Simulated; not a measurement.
# Cu2S4Rb2, r2SCAN: a self-consistent calculation at fixed positions

Program: an electronic-structure code (development build), plane waves with its own PAW datasets. The cell is a known structure type with other elements put in, then strained and with its atoms displaced. It was generated, and needn't be a real material.

## Input

Lengths are in Å, energies in eV and positions fractional. Keys for the starting density, mixing and convergence are left out.

```yaml
crystal:
  lattice:
    - [5.764612, 0.083115, 0.095088]
    - [2.785259, -6.856496, 0.05729]
    - [-0.098913, 0.008683, -6.29095]
  atoms:
    - { symbol: Cu, position: [0.973147, 0.999296, 0.732174] }
    - { symbol: Cu, position: [0.011805, 0.015399, 0.244403] }
    - { symbol: S, position: [0.088951, 0.808905, 0.007306] }
    - { symbol: S, position: [0.934458, 0.206452, 0.520555] }
    - { symbol: S, position: [0.888627, 0.17468, 0.992604] }
    - { symbol: S, position: [0.093539, 0.793359, 0.515388] }
    - { symbol: Rb, position: [0.312804, 0.372553, 0.752092] }
    - { symbol: Rb, position: [0.692036, 0.631055, 0.243986] }
kpoints:
  mp_grid: { grid: [4, 3, 3], shift: [0.0, 0.0, 0.5] }
magnetization:
  spin_polarized: false
scf:
  occupations: { method: fermi_dirac }
  lower_state_search: "off"
hamiltonian:
  pseudopotentials: { kind: paw }
  xc: r2scan
total_charge: -2
basis:
  ecutwfc: 500
```

## Result

- Free energy: -23435.0831 eV per cell, -2929.3854 eV per atom (its zero depends on the PAW datasets)
- Energy extrapolated to zero smearing: -23435.0277 eV per cell
- Valence electrons: 82
- k-points at the start of the run: 19
- Spin: not polarised

Electrons near each atom are the smooth valence density's integral over a sphere (radii in Å: Cu 1.40, S 1.32, Rb 1.40). The spheres may overlap, only waves up to 11 Å⁻¹ are summed, and the values aren't ionic charges.

| Atom | Electrons |
|---|---|
| Cu 1 | 20.02 |
| Cu 2 | 19.66 |
| S 3 | 5.66 |
| S 4 | 5.75 |
| S 5 | 5.96 |
| S 6 | 5.71 |
| Rb 7 | 7.51 |
| Rb 8 | 7.49 |

Long-wave Fourier components of the smooth valence density, as its integral over the cell times exp(-iG·r), in electrons:

| h k l | d, Å | Re | Im |
|---|---|---|---|
| 0 1 0 | 6.896 | 32.5 | -1.31 |
| 0 0 1 | 6.288 | -0.97 | 1.06 |
| 1 0 0 | 5.370 | 45.6 | 1.49 |
| 1 1 0 | 5.262 | 43.2 | 0.62 |
| 0 1 -1 | 4.655 | -8.13 | 0.07 |
| 0 1 1 | 4.638 | 7.52 | 0.33 |
| 1 0 -1 | 4.143 | -8.42 | 0.57 |
| 1 1 -1 | 4.098 | 15.5 | 0.02 |
| 1 0 1 | 4.027 | 4.43 | 1.16 |
| 1 1 1 | 3.976 | -15.2 | 1.53 |
| 1 -1 0 | 3.644 | 37.4 | 2.99 |
| 1 2 0 | 3.544 | 35.4 | -1.57 |
| 0 2 0 | 3.448 | 19.6 | -3.29 |
| 1 -1 -1 | 3.178 | 4.94 | 0.01 |

This state isn't known to be the ground state.
